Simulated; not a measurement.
# Co2W2O8, PBE +U: a self-consistent calculation at fixed positions

Program: an electronic-structure code (development build), plane waves with its own PAW datasets. The cell is a known structure type with other elements put in, at an estimated volume. It was generated, and needn't be a real material.

## Input

Lengths are in Å, energies in eV and positions fractional. Keys for the starting density, mixing and convergence are left out.

```yaml
crystal:
  lattice:
    - [4.5905058, 0.0, 0.0]
    - [0.0, 5.55533405, 0.0]
    - [-0.0700206, 0.0, 4.83340412]
  atoms:
    - { symbol: Co, position: [0.5, 0.6742, 0.25] }
    - { symbol: Co, position: [0.5, 0.3258, 0.75] }
    - { symbol: W, position: [0.0, 0.1819, 0.25] }
    - { symbol: W, position: [0.0, 0.8181, 0.75] }
    - { symbol: O, position: [0.216, 0.107, 0.937] }
    - { symbol: O, position: [0.784, 0.107, 0.563] }
    - { symbol: O, position: [0.784, 0.893, 0.063] }
    - { symbol: O, position: [0.216, 0.893, 0.437] }
    - { symbol: O, position: [0.256, 0.3766, 0.397] }
    - { symbol: O, position: [0.744, 0.3766, 0.103] }
    - { symbol: O, position: [0.744, 0.6234, 0.603] }
    - { symbol: O, position: [0.256, 0.6234, 0.897] }
kpoints:
  mp_grid: { grid: [4, 3, 4], shift: [0.5, 0.5, 0.5] }
magnetization:
  spin_polarized: true
scf:
  occupations: { method: fermi_dirac }
hamiltonian:
  pseudopotentials: { kind: paw }
  xc: pbe
  hubbard:
    projectors: all-electron-ortho-atomic
    sites: [{ species: Co, l: d, u_eff: 2.91 }]
basis:
  ecutwfc: 420
```

## Result

- Free energy: -35559.5199 eV per cell, -2963.2933 eV per atom (its zero depends on the PAW datasets)
- Energy extrapolated to zero smearing: -35559.5199 eV per cell
- Valence electrons: 110
- k-points at the start of the run: 24 (the crystal's symmetry wasn't imposed)
- Spin: collinear
- Total spin moment of the cell: about 0.0 μB

Electrons near each atom are the smooth valence density's integral over a sphere (radii in Å: Co 1.39, W 1.40, O 0.95). The spheres may overlap, only waves up to 11 Å⁻¹ are summed, and the values aren't ionic charges. The spin moments are the program's own, from other spheres that don't overlap.

| Atom | Electrons | Spin moment, μB |
|---|---|---|
| Co 1 | 16.61 | -2.51 |
| Co 2 | 16.61 | 2.51 |
| W 3 | 14.20 | 0.01 |
| W 4 | 14.20 | -0.01 |
| O 5 | 5.87 | 0.02 |
| O 6 | 5.87 | 0.03 |
| O 7 | 5.87 | -0.03 |
| O 8 | 5.87 | -0.02 |
| O 9 | 5.88 | 0.01 |
| O 10 | 5.88 | 0.00 |
| O 11 | 5.88 | 0.00 |
| O 12 | 5.88 | -0.01 |

Long-wave Fourier components of the smooth valence density, as its integral over the cell times exp(-iG·r), in electrons:

| h k l | d, Å | Re | Im |
|---|---|---|---|
| 0 1 0 | 5.555 | -3.18 | 0.00 |
| 1 0 0 | 4.590 | -5.21 | 0.00 |
| 0 1 1 | 3.646 | 4.79 | -0.02 |
| 0 1 -1 | 3.646 | -4.79 | -0.02 |
| 1 1 0 | 3.538 | 22.9 | 0.02 |
| 1 -1 0 | 3.538 | 22.9 | 0.02 |
| 1 1 -1 | 2.870 | 32.7 | 0.02 |
| 1 -1 -1 | 2.870 | -32.7 | -0.02 |
| 1 1 1 | 2.840 | -32.6 | 0.04 |
| 1 -1 1 | 2.840 | 32.6 | -0.04 |
| 0 2 0 | 2.778 | -18.4 | 0.00 |
| 0 0 2 | 2.417 | -18.1 | 0.01 |
| 0 2 1 | 2.408 | -11.4 | -0.04 |
| 0 2 -1 | 2.408 | 11.4 | -0.04 |

This state isn't known to be the ground state.
